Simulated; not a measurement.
# SrGa4, r2SCAN: a self-consistent calculation at fixed positions

Program: an electronic-structure code (development build), plane waves with its own PAW datasets. The cell is strained, with displaced atoms. It was generated, and needn't be a real material.

## Input

Lengths are in Å, energies in eV and positions fractional. Keys for the starting density, mixing and convergence are left out.

```yaml
crystal:
  lattice:
    - [0.01952, 4.412946, -0.00084]
    - [4.414753, 0.01952, 0.009787]
    - [2.205288, 2.217249, -5.247056]
  atoms:
    - { symbol: Sr, position: [0.023925, 0.996765, 0.974567] }
    - { symbol: Ga, position: [0.399399, 0.37459, 0.226217] }
    - { symbol: Ga, position: [0.627468, 0.635606, 0.770921] }
    - { symbol: Ga, position: [0.762136, 0.192953, 0.50362] }
    - { symbol: Ga, position: [0.271491, 0.723725, 0.48996] }
kpoints:
  mp_grid: { grid: [5, 5, 4], shift: [0.5, 0.0, 0.5] }
magnetization:
  spin_polarized: false
scf:
  occupations: { method: fermi_dirac, width: 0.0126 }
  lower_state_search: "off"
hamiltonian:
  pseudopotentials: { kind: paw }
  xc: r2scan
basis:
  ecutwfc: 500
```

## Result

- Free energy: -18718.2853 eV per cell, -3743.6571 eV per atom (its zero depends on the PAW datasets)
- Energy extrapolated to zero smearing: -18718.2852 eV per cell
- Valence electrons: 62
- k-points at the start of the run: 50
- Spin: not polarised

Electrons near each atom are the smooth valence density's integral over a sphere (radii in Å: Sr 1.40, Ga 1.40). The spheres may overlap, only waves up to 11 Å⁻¹ are summed, and the values aren't ionic charges.

| Atom | Electrons |
|---|---|
| Sr 1 | 8.04 |
| Ga 2 | 12.24 |
| Ga 3 | 12.30 |
| Ga 4 | 12.14 |
| Ga 5 | 12.10 |

Long-wave Fourier components of the smooth valence density, as the integral over the cell of the density times exp(-iG·r), in electrons:

| h k l | d, Å | Re | Im |
|---|---|---|---|
| 0 0 1 | 5.252 | -12.2 | 0.76 |
| 0 1 0 | 4.076 | -6.21 | 1.10 |
| 1 0 1 | 4.069 | -9.94 | 1.28 |
| 1 0 0 | 4.068 | -10.3 | 0.47 |
| 0 1 1 | 4.063 | -12.2 | 1.19 |
| 1 1 1 | 3.135 | 4.89 | -5.13 |
| 1 -1 0 | 3.107 | 5.79 | 4.92 |
| 0 1 -1 | 2.749 | 12.7 | -1.62 |
| 1 0 2 | 2.743 | 14.4 | 0.01 |
| 1 0 -1 | 2.742 | 14.5 | -2.29 |
| 0 1 2 | 2.737 | 11.9 | 1.30 |
| 1 1 0 | 2.695 | 21.3 | 2.05 |
| 1 1 2 | 2.688 | 24.8 | 3.67 |
| 1 -1 1 | 2.678 | 20.5 | -5.83 |

This state isn't known to be the ground state.
